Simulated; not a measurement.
# Br2F2Dy2, r2SCAN0: a self-consistent calculation at fixed positions

Program: an electronic-structure code (development build), plane waves with its own PAW datasets. The cell is a known structure type with other elements put in, at an estimated volume. It was generated, and needn't be a real material.

## Input

Lengths are in Å, energies in eV and positions fractional. Keys for the starting density, mixing and convergence are left out.

```yaml
crystal:
  lattice:
    - [3.738127, 0.0, 0.0]
    - [0.0, 4.163266, 0.0]
    - [0.0, 0.0, 9.159754]
  atoms:
    - { symbol: Br, position: [0.25, 0.25, 0.16758] }
    - { symbol: Br, position: [0.75, 0.75, 0.83242] }
    - { symbol: F, position: [0.75, 0.75, 0.4679] }
    - { symbol: F, position: [0.25, 0.25, 0.5321] }
    - { symbol: Dy, position: [0.75, 0.25, 0.39341], spin: 5.0 }
    - { symbol: Dy, position: [0.25, 0.75, 0.60659], spin: -5.0 }
kpoints:
  mp_grid: { grid: [5, 4, 2], shift: [0, 0, 0] }
magnetization:
  spin_polarized: true
scf:
  occupations: { method: fermi_dirac, width: 0.0503 }
hamiltonian:
  pseudopotentials: { kind: paw }
  xc: r2scan0
basis:
  ecutwfc: 500
```

## Result

- Free energy: -28441.7482 eV per cell, -4740.2914 eV per atom (its zero depends on the PAW datasets)
- Energy extrapolated to zero smearing: -28441.7482 eV per cell
- Valence electrons: 68
- k-points at the start of the run: 18
- Spin: collinear
- Total spin moment of the cell: about 0.0 μB

Electrons near each atom are the smooth valence density's integral over a sphere (radii in Å: Br 1.40, F 0.96, Dy 1.40). The spheres may overlap, only waves up to 11 Å⁻¹ are summed, and the values aren't ionic charges. The spin moments are the program's own, from other spheres that don't overlap.

| Atom | Electrons | Spin moment, μB |
|---|---|---|
| Br 1 | 6.16 | -0.01 |
| Br 2 | 6.16 | 0.01 |
| F 3 | 6.88 | 0.00 |
| F 4 | 6.88 | 0.00 |
| Dy 5 | 18.22 | 3.98 |
| Dy 6 | 18.22 | -3.98 |

Long-wave Fourier components of the smooth valence density, as its integral over the cell times exp(-iG·r), in electrons:

| h k l | d, Å | Re | Im |
|---|---|---|---|
| 0 0 1 | 9.160 | -36.2 | 0.00 |
| 0 0 2 | 4.580 | 13.9 | 0.00 |
| 0 1 1 | 3.790 | -23.1 | 0.01 |
| 0 1 -1 | 3.790 | 23.1 | -0.01 |
| 1 0 1 | 3.461 | 13.3 | 0.00 |
| 1 0 -1 | 3.461 | -13.3 | 0.00 |
| 0 1 2 | 3.081 | 16.1 | -0.03 |
| 0 1 -2 | 3.081 | -16.1 | 0.03 |
| 0 0 3 | 3.053 | -4.22 | 0.00 |
| 1 0 2 | 2.896 | -33.3 | 0.00 |
| 1 0 -2 | 2.896 | 33.3 | 0.00 |
| 1 1 0 | 2.781 | 8.90 | 0.00 |
| 1 -1 0 | 2.781 | -8.90 | 0.00 |
| 1 1 1 | 2.662 | -10.5 | -0.01 |

This state isn't known to be the ground state. A hybrid can settle in a wrong state on a partly filled d or f shell, so these values are doubtful.
